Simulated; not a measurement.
# Ta2P2, PBEsol: a self-consistent calculation at fixed positions

Program: an electronic-structure code (development build), plane waves with its own PAW datasets. The cell matches entry 9008974 of the Crystallography Open Database, at 1.040 times its volume per atom.

## Input

Lengths are in Å, energies in eV and positions fractional. Keys for the starting density, mixing and convergence are left out.

```yaml
crystal:
  lattice:
    - [0.0, 3.37323, 0.0]
    - [3.37323, 0.0, 0.0]
    - [1.686615, 1.686615, -5.768932]
  atoms:
    - { symbol: Ta, position: [0.0, 0.0, 0.0] }
    - { symbol: Ta, position: [0.75, 0.25, 0.5] }
    - { symbol: P, position: [0.5, 0.5, 0.0] }
    - { symbol: P, position: [0.25, 0.75, 0.5] }
kpoints:
  mp_grid: { grid: [6, 6, 3], shift: [0.5, 0.5, 0.5] }
magnetization:
  spin_polarized: false
scf:
  occupations: { method: cold, width: 0.0379 }
  lower_state_search: "off"
hamiltonian:
  pseudopotentials: { kind: paw }
  xc: pbesol
basis:
  ecutwfc: 420
```

## Result

- Free energy: -21093.7569 eV per cell, -5273.4392 eV per atom (its zero depends on the PAW datasets)
- Energy extrapolated to zero smearing: -21093.7567 eV per cell
- Valence electrons: 36
- k-points at the start of the run: 33
- Spin: not polarised

Electrons near each atom are the smooth valence density's integral over a sphere (radii in Å: Ta 1.40, P 1.39). The spheres may overlap, only waves up to 11 Å⁻¹ are summed, and the values aren't ionic charges.

| Atom | Electrons |
|---|---|
| Ta 1 | 11.46 |
| Ta 2 | 11.46 |
| P 3 | 5.12 |
| P 4 | 5.12 |

Long-wave Fourier components of the smooth valence density, as its integral over the cell times exp(-iG·r), in electrons:

| h k l | d, Å | Re | Im |
|---|---|---|---|
| 0 1 0 | 3.238 | 5.08 | -5.08 |
| 0 1 1 | 3.238 | 5.07 | 5.07 |
| 1 0 0 | 3.238 | 5.08 | 5.08 |
| 1 0 1 | 3.238 | 5.07 | -5.07 |
| 0 0 2 | 2.885 | 15.8 | 0.00 |
| 0 1 2 | 2.536 | 4.07 | -4.07 |
| 0 1 -1 | 2.536 | 4.08 | 4.08 |
| 1 0 2 | 2.536 | 4.07 | 4.07 |
| 1 0 -1 | 2.536 | 4.08 | -4.08 |
| 1 1 0 | 2.204 | 9.45 | 0.00 |
| 1 1 2 | 2.204 | 9.45 | 0.00 |
| 1 -1 1 | 2.204 | 9.45 | 0.00 |
| 1 -1 -1 | 2.204 | 9.45 | 0.00 |
| 0 1 3 | 1.905 | 2.86 | 2.86 |

This state isn't known to be the ground state.
